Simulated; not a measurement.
# MgAlSe5, r2SCAN: a self-consistent calculation at fixed positions

Program: an electronic-structure code (development build), plane waves with its own PAW datasets. The cell is a known structure type with other elements put in, at an estimated volume. It was generated, and needn't be a real material.

## Input

Lengths are in Å, energies in eV and positions fractional. Keys for the starting density, mixing and convergence are left out.

```yaml
crystal:
  lattice:
    - [0.0, 0.0, 4.426617]
    - [4.540312, -3.825032, 2.213308]
    - [4.540312, 3.825032, -2.213308]
  atoms:
    - { symbol: Mg, position: [0.0, 0.0, 0.0] }
    - { symbol: Al, position: [0.0, 0.5, 0.5] }
    - { symbol: Se, position: [0.0, 0.74, 0.74] }
    - { symbol: Se, position: [0.0, 0.26, 0.26] }
    - { symbol: Se, position: [0.5, 0.5, 0.5] }
    - { symbol: Se, position: [0.71, 0.79, 0.21] }
    - { symbol: Se, position: [0.29, 0.21, 0.79] }
kpoints:
  mp_grid: { grid: [5, 3, 3], shift: [0.5, 0.0, 0.0] }
magnetization:
  spin_polarized: false
scf:
  occupations: { method: fermi_dirac }
  lower_state_search: "off"
hamiltonian:
  pseudopotentials: { kind: paw }
  xc: r2scan
basis:
  ecutwfc: 500
```

## Result

- Free energy: -29855.8575 eV per cell, -4265.1225 eV per atom (its zero depends on the PAW datasets)
- Energy extrapolated to zero smearing: -29855.7684 eV per cell
- Valence electrons: 93
- k-points at the start of the run: 16
- Spin: not polarised

Electrons near each atom are the smooth valence density's integral over a sphere (radii in Å: Mg 1.40, Al 1.40, Se 1.40). The spheres may overlap, only waves up to 11 Å⁻¹ are summed, and the values aren't ionic charges.

| Atom | Electrons |
|---|---|
| Mg 1 | 9.21 |
| Al 2 | 3.77 |
| Se 3 | 15.11 |
| Se 4 | 15.11 |
| Se 5 | 15.22 |
| Se 6 | 15.09 |
| Se 7 | 15.09 |

Long-wave Fourier components of the smooth valence density, as its integral over the cell times exp(-iG·r), in electrons:

| h k l | d, Å | Re | Im |
|---|---|---|---|
| 0 1 0 | 5.851 | -2.09 | 0.00 |
| 0 0 1 | 5.851 | -2.09 | 0.00 |
| 0 1 1 | 4.540 | 23.1 | 0.00 |
| 1 1 0 | 3.979 | -7.56 | 0.00 |
| 1 0 -1 | 3.979 | -7.56 | 0.00 |
| 1 0 0 | 3.831 | 15.1 | 0.00 |
| 1 1 -1 | 3.831 | 15.1 | 0.00 |
| 0 1 -1 | 3.825 | 24.3 | 0.00 |
| 1 2 0 | 2.928 | -29.8 | 0.00 |
| 1 0 -2 | 2.928 | -29.8 | 0.00 |
| 1 1 1 | 2.928 | -29.8 | 0.00 |
| 1 -1 -1 | 2.928 | -29.8 | 0.00 |
| 0 2 0 | 2.925 | -21.8 | 0.00 |
| 0 0 2 | 2.925 | -21.8 | 0.00 |

This state isn't known to be the ground state.
